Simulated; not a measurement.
# In5CoHo, PBE: a self-consistent calculation at fixed positions

Program: an electronic-structure code (development build), plane waves with its own PAW datasets. The cell is strained, with displaced atoms. It was generated, and needn't be a real material.

## Input

Lengths are in Å, energies in eV and positions fractional. Keys for the starting density, mixing and convergence are left out.

```yaml
crystal:
  lattice:
    - [4.440106, -0.02611, 0.001558]
    - [-0.02611, 4.44643, 0.014561]
    - [0.002539, 0.023732, 7.266175]
  atoms:
    - { symbol: In, position: [0.008106, 0.46344, 0.299261] }
    - { symbol: In, position: [0.504072, 0.983319, 0.306146] }
    - { symbol: In, position: [0.993588, 0.515138, 0.70143] }
    - { symbol: In, position: [0.484789, 0.005304, 0.683728] }
    - { symbol: Co, position: [0.011881, 0.01731, 0.496374] }
    - { symbol: In, position: [0.484244, 0.507069, 0.013679] }
    - { symbol: Ho, position: [0.989481, 0.001783, 0.020284] }
kpoints:
  mp_grid: { grid: [4, 4, 3], shift: [0.0, 0.0, 0.5] }
magnetization:
  spin_polarized: false
scf:
  occupations: { method: fermi_dirac }
  lower_state_search: "off"
hamiltonian:
  pseudopotentials: { kind: paw }
  xc: pbe
basis:
  ecutwfc: 420
```

## Result

- Free energy: -44433.3549 eV per cell, -6347.6221 eV per atom (its zero depends on the PAW datasets)
- Energy extrapolated to zero smearing: -44433.0084 eV per cell
- Valence electrons: 103
- k-points at the start of the run: 26
- Spin: not polarised

Electrons near each atom are the smooth valence density's integral over a sphere (radii in Å: In 1.40, Co 1.39, Ho 1.40). The spheres may overlap, only waves up to 11 Å⁻¹ are summed, and the values aren't ionic charges.

| Atom | Electrons |
|---|---|
| In 1 | 11.69 |
| In 2 | 11.70 |
| In 3 | 11.58 |
| In 4 | 11.62 |
| Co 5 | 16.88 |
| In 6 | 11.61 |
| Ho 7 | 19.13 |

Long-wave Fourier components of the smooth valence density, as its integral over the cell times exp(-iG·r), in electrons:

| h k l | d, Å | Re | Im |
|---|---|---|---|
| 0 0 1 | 7.266 | -1.22 | -4.08 |
| 0 1 0 | 4.446 | 21.9 | -1.97 |
| 1 0 0 | 4.440 | 21.7 | -1.76 |
| 0 1 1 | 3.804 | -10.5 | 0.00 |
| 1 0 1 | 3.790 | -5.98 | 0.21 |
| 1 0 -1 | 3.787 | -6.49 | 2.77 |
| 0 1 -1 | 3.781 | -7.22 | 3.85 |
| 0 0 2 | 3.633 | 10.4 | -5.49 |
| 1 -1 0 | 3.160 | 3.66 | 3.80 |
| 1 1 0 | 3.123 | 3.23 | -3.26 |
| 1 -1 -1 | 2.902 | 12.8 | 4.01 |
| 1 -1 1 | 2.894 | 22.5 | -1.27 |
| 1 1 1 | 2.875 | 16.2 | 1.53 |
| 1 1 -1 | 2.864 | 19.5 | 6.54 |

This state isn't known to be the ground state.
